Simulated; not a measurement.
# Br2Os, PBE: a self-consistent calculation at fixed positions

Program: an electronic-structure code (development build), plane waves with its own PAW datasets. The cell is a crystal's, with a point defect. It was generated, and needn't be a real material.

## Input

Lengths are in Å, energies in eV and positions fractional. Keys for the starting density, mixing and convergence are left out.

```yaml
crystal:
  lattice:
    - [3.780469, -0.017008, -0.000505]
    - [-1.904964, 3.225187, -0.002256]
    - [-0.000832, -0.004779, 6.193144]
  atoms:
    - { symbol: Br, position: [0.005037, 0.007233, 0.992719] }
    - { symbol: Br, position: [0.33129, 0.66203, 0.224317] }
    - { symbol: Os, position: [0.668971, 0.343061, 0.761556] }
kpoints:
  mp_grid: { grid: [6, 6, 3], shift: [0.0, 0.5, 0.5] }
magnetization:
  spin_polarized: false
scf:
  occupations: { method: cold, width: 0.19 }
  lower_state_search: "off"
hamiltonian:
  pseudopotentials: { kind: paw }
  xc: pbe
basis:
  ecutwfc: 420
```

## Result

- Free energy: -16944.9038 eV per cell, -5648.3013 eV per atom (its zero depends on the PAW datasets)
- Energy extrapolated to zero smearing: -16944.9092 eV per cell
- Valence electrons: 30
- k-points at the start of the run: 54
- Spin: not polarised

Electrons near each atom are the smooth valence density's integral over a sphere (radii in Å: Br 1.40, Os 1.40). The spheres may overlap, only waves up to 11 Å⁻¹ are summed, and the values aren't ionic charges.

| Atom | Electrons |
|---|---|
| Br 1 | 6.24 |
| Br 2 | 6.17 |
| Os 3 | 14.43 |

Long-wave Fourier components of the smooth valence density, as its integral over the cell times exp(-iG·r), in electrons:

| h k l | d, Å | Re | Im |
|---|---|---|---|
| 0 0 1 | 6.193 | 7.48 | 8.40 |
| 1 -1 0 | 3.272 | -2.96 | -5.81 |
| 1 0 0 | 3.246 | -3.24 | 5.58 |
| 0 1 0 | 3.217 | -3.96 | -5.46 |
| 0 0 2 | 3.097 | -9.30 | 0.99 |
| 1 -1 1 | 2.894 | 12.0 | -2.80 |
| 1 -1 -1 | 2.893 | -8.06 | 2.33 |
| 1 0 -1 | 2.877 | 11.7 | 2.98 |
| 1 0 1 | 2.874 | -7.88 | -2.61 |
| 0 1 -1 | 2.856 | -7.51 | 2.90 |
| 0 1 1 | 2.853 | 11.1 | -3.58 |
| 1 -1 2 | 2.250 | 5.99 | 4.31 |
| 1 -1 -2 | 2.248 | 3.47 | 4.61 |
| 1 0 -2 | 2.242 | 6.10 | -4.19 |

This state isn't known to be the ground state.
